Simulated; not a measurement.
# Pd2Nd2Co2Ga4YLi, r2SCAN: a self-consistent calculation at fixed positions

Program: an electronic-structure code (development build), plane waves with its own PAW datasets. The cell is a stack of two films. It was generated, and needn't be a real material.

## Input

Lengths are in Å, energies in eV and positions fractional. Keys for the starting density, mixing and convergence are left out.

```yaml
crystal:
  lattice:
    - [6.880292, -0.070069, 0.059209]
    - [-0.043396, 4.310291, 0.035662]
    - [0.07562, 0.07354, 8.798687]
  atoms:
    - { symbol: Pd, position: [0.777288, 0.533407, 0.318617] }
    - { symbol: Pd, position: [0.132153, 0.142037, 0.103001] }
    - { symbol: Nd, position: [0.243972, 0.570036, 0.329734] }
    - { symbol: Nd, position: [0.644115, 0.023868, 0.133748] }
    - { symbol: Co, position: [0.970874, 0.590976, 0.081602] }
    - { symbol: Co, position: [0.945565, 0.103505, 0.311094] }
    - { symbol: Ga, position: [0.481429, 0.612185, 0.563359] }
    - { symbol: Ga, position: [0.039313, 0.592777, 0.582851] }
    - { symbol: Ga, position: [0.557895, 0.662347, 0.889201] }
    - { symbol: Ga, position: [0.95077, 0.646314, 0.845517] }
    - { symbol: "Y", position: [0.289746, 0.104523, 0.742096] }
    - { symbol: Li, position: [0.77215, 0.141244, 0.733554] }
kpoints:
  mp_grid: { grid: [3, 4, 2], shift: [0.5, 0.0, 0.0] }
magnetization:
  spin_polarized: false
scf:
  occupations: { method: fermi_dirac }
  lower_state_search: standard
hamiltonian:
  pseudopotentials: { kind: paw }
  xc: r2scan
basis:
  ecutwfc: 500
```

## Result

- Free energy: -58143.4217 eV per cell, -4845.2851 eV per atom (its zero depends on the PAW datasets)
- Energy extrapolated to zero smearing: -58142.9595 eV per cell
- Valence electrons: 164
- k-points at the start of the run: 14
- Spin: not polarised

Electrons near each atom are the smooth valence density's integral over a sphere (radii in Å: Pd 1.40, Nd 1.40, Co 1.39, Ga 1.40, Y 1.40, Li 1.40). The spheres may overlap, only waves up to 11 Å⁻¹ are summed, and the values aren't ionic charges.

| Atom | Electrons |
|---|---|
| Pd 1 | 17.51 |
| Pd 2 | 17.52 |
| Nd 3 | 11.68 |
| Nd 4 | 11.62 |
| Co 5 | 17.03 |
| Co 6 | 17.00 |
| Ga 7 | 12.00 |
| Ga 8 | 12.12 |
| Ga 9 | 12.01 |
| Ga 10 | 12.38 |
| Y 11 | 8.78 |
| Li 12 | 2.60 |

Long-wave Fourier components of the smooth valence density, as its integral over the cell times exp(-iG·r), in electrons:

| h k l | d, Å | Re | Im |
|---|---|---|---|
| 0 0 1 | 8.797 | 10.5 | -27.7 |
| 1 0 0 | 6.878 | 35.9 | 7.10 |
| 1 0 1 | 5.465 | 21.6 | -19.1 |
| 1 0 -1 | 5.373 | -2.84 | 28.2 |
| 0 0 2 | 4.398 | -12.8 | -4.25 |
| 0 1 0 | 4.309 | -27.1 | 17.8 |
| 0 1 1 | 3.896 | -3.90 | -8.10 |
| 0 1 -1 | 3.844 | 31.7 | 4.60 |
| 1 0 2 | 3.735 | -24.0 | -14.1 |
| 1 -1 0 | 3.686 | 4.67 | -1.17 |
| 1 0 -2 | 3.677 | 9.90 | -2.28 |
| 1 1 0 | 3.619 | -15.3 | -15.0 |
| 2 0 0 | 3.439 | 26.5 | -3.07 |
| 1 -1 -1 | 3.406 | -8.41 | -8.45 |

This state isn't known to be the ground state.
